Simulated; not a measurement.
# Cd2Cr4O8, RPBE: a self-consistent calculation at fixed positions

Program: an electronic-structure code (development build), plane waves with its own PAW datasets. The cell matches entry 9012052 of the Crystallography Open Database, at 0.972 times its volume per atom.

## Input

Lengths are in Å, energies in eV and positions fractional. Keys for the starting density, mixing and convergence are left out.

```yaml
crystal:
  lattice:
    - [0.0, 4.25698, 4.25698]
    - [4.25698, 0.0, 4.25698]
    - [4.25698, 4.25698, 0.0]
  atoms:
    - { symbol: Cd, position: [0.0, 0.0, 0.0] }
    - { symbol: Cd, position: [0.25, 0.25, 0.25] }
    - { symbol: Cr, position: [0.625, 0.625, 0.625] }
    - { symbol: Cr, position: [0.125, 0.625, 0.625] }
    - { symbol: Cr, position: [0.625, 0.625, 0.125] }
    - { symbol: Cr, position: [0.625, 0.125, 0.625] }
    - { symbol: O, position: [0.3896, 0.3896, 0.3896] }
    - { symbol: O, position: [0.4188, 0.8604, 0.8604] }
    - { symbol: O, position: [0.3896, 0.3896, 0.8312] }
    - { symbol: O, position: [0.8604, 0.4188, 0.8604] }
    - { symbol: O, position: [0.8312, 0.3896, 0.3896] }
    - { symbol: O, position: [0.8604, 0.8604, 0.8604] }
    - { symbol: O, position: [0.3896, 0.8312, 0.3896] }
    - { symbol: O, position: [0.8604, 0.8604, 0.4188] }
kpoints:
  mp_grid: { grid: [4, 4, 4], shift: [0.0, 0.0, 0.0] }
magnetization:
  spin_polarized: false
scf:
  occupations: { method: cold, width: 0.0138 }
  lower_state_search: "off"
hamiltonian:
  pseudopotentials: { kind: paw }
  xc: rpbe
basis:
  ecutwfc: 420
```

## Result

- Free energy: -34605.3651 eV per cell, -2471.8118 eV per atom (its zero depends on the PAW datasets)
- Energy extrapolated to zero smearing: -34605.3637 eV per cell
- Valence electrons: 144
- k-points at the start of the run: 8
- Spin: not polarised

Electrons near each atom are the smooth valence density's integral over a sphere (radii in Å: Cd 1.40, Cr 1.40, O 0.95). The spheres may overlap, only waves up to 11 Å⁻¹ are summed, and the values aren't ionic charges.

| Atom | Electrons |
|---|---|
| Cd 1 | 19.15 |
| Cd 2 | 19.15 |
| Cr 3 | 13.99 |
| Cr 4 | 13.99 |
| Cr 5 | 13.99 |
| Cr 6 | 13.99 |
| O 7 | 5.74 |
| O 8 | 5.74 |
| O 9 | 5.74 |
| O 10 | 5.74 |
| O 11 | 5.74 |
| O 12 | 5.74 |
| O 13 | 5.74 |
| O 14 | 5.74 |

Long-wave Fourier components of the smooth valence density, as its integral over the cell times exp(-iG·r), in electrons:

| h k l | d, Å | Re | Im |
|---|---|---|---|
| 0 0 1 | 4.915 | -3.87 | 3.87 |
| 0 1 0 | 4.915 | -3.87 | 3.87 |
| 1 0 0 | 4.915 | -3.87 | 3.87 |
| 1 1 1 | 4.915 | -3.87 | -3.87 |
| 0 1 -1 | 3.010 | 28.2 | 0.00 |
| 1 0 -1 | 3.010 | 28.2 | 0.00 |
| 1 1 2 | 3.010 | 28.2 | 0.00 |
| 1 2 1 | 3.010 | 28.2 | 0.00 |
| 1 -1 0 | 3.010 | 28.2 | 0.00 |
| 2 1 1 | 3.010 | 28.2 | 0.00 |
| 0 1 2 | 2.567 | 22.7 | 22.7 |
| 0 2 1 | 2.567 | 22.7 | 22.7 |
| 1 0 2 | 2.567 | 22.7 | 22.7 |
| 1 1 -1 | 2.567 | 22.7 | -22.7 |

This state isn't known to be the ground state.
